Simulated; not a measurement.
# TbRu3B2, PBE +U: a self-consistent calculation at fixed positions

Program: an electronic-structure code (development build), plane waves with its own PAW datasets. The cell matches entry 1510821 of the Crystallography Open Database, at 1.017 times its volume per atom.

## Input

Lengths are in Å, energies in eV and positions fractional. Keys for the starting density, mixing and convergence are left out.

```yaml
crystal:
  lattice:
    - [5.52584405, 0.0, 0.0]
    - [-2.76292202, 4.78552173, 0.0]
    - [0.0, 0.0, 3.02689547]
  atoms:
    - { symbol: Tb, position: [0.0, 0.0, 0.0], spin: 6.0 }
    - { symbol: Ru, position: [0.5, 0.0, 0.5], spin: 2.0 }
    - { symbol: Ru, position: [0.5, 0.5, 0.5], spin: 2.0 }
    - { symbol: Ru, position: [0.0, 0.5, 0.5], spin: 2.0 }
    - { symbol: B, position: [0.3333, 0.6667, 0.0], spin: 0.0 }
    - { symbol: B, position: [0.6666, 0.3333, 0.0], spin: 0.0 }
kpoints:
  mp_grid: { grid: [4, 4, 6], shift: [0.0, 0.0, 0.0] }
magnetization:
  spin_polarized: true
scf:
  occupations: { method: tetrahedron }
hamiltonian:
  pseudopotentials: { kind: paw }
  xc: pbe
  hubbard:
    projectors: all-electron-ortho-atomic
    sites:
      - { species: Ru, l: d, u_eff: 3.07 }
      - { species: Tb, l: f, u_eff: 4.39 }
basis:
  ecutwfc: 420
```

## Result

- Free energy: -27885.1459 eV per cell, -4647.5243 eV per atom (its zero depends on the PAW datasets)
- Valence electrons: 73
- k-points at the start of the run: 52 (the crystal's symmetry wasn't imposed)
- Spin: collinear
- Total spin moment of the cell: about 5.3 μB

Electrons near each atom are the smooth valence density's integral over a sphere (radii in Å: Tb 1.40, Ru 1.40, B 1.15). The spheres may overlap, only waves up to 11 Å⁻¹ are summed, and the values aren't ionic charges. The spin moments are the program's own, from other spheres that don't overlap.

| Atom | Electrons | Spin moment, μB |
|---|---|---|
| Tb 1 | 16.76 | 6.12 |
| Ru 2 | 15.54 | -0.29 |
| Ru 3 | 15.54 | -0.29 |
| Ru 4 | 15.54 | -0.29 |
| B 5 | 3.10 | 0.03 |
| B 6 | 3.10 | 0.03 |

Long-wave Fourier components of the smooth valence density, as its integral over the cell times exp(-iG·r), in electrons:

| h k l | d, Å | Re | Im |
|---|---|---|---|
| 0 1 0 | 4.785 | -0.11 | 0.00 |
| 1 0 0 | 4.785 | -0.11 | 0.00 |
| 1 -1 0 | 4.785 | -0.11 | 0.00 |
| 0 0 1 | 3.027 | -14.9 | 0.00 |
| 1 1 0 | 2.763 | 3.92 | 0.00 |
| 1 -2 0 | 2.763 | 3.92 | 0.00 |
| 2 -1 0 | 2.763 | 3.92 | 0.00 |
| 0 1 1 | 2.558 | 17.2 | 0.00 |
| 0 1 -1 | 2.558 | 17.2 | 0.00 |
| 1 0 1 | 2.558 | 17.2 | 0.00 |
| 1 0 -1 | 2.558 | 17.2 | 0.00 |
| 1 -1 1 | 2.558 | 17.2 | 0.00 |
| 1 -1 -1 | 2.558 | 17.2 | 0.00 |
| 0 2 0 | 2.393 | 31.0 | 0.00 |

This state isn't known to be the ground state. An open f shell has many self-consistent states, and a run often ends in a higher one.
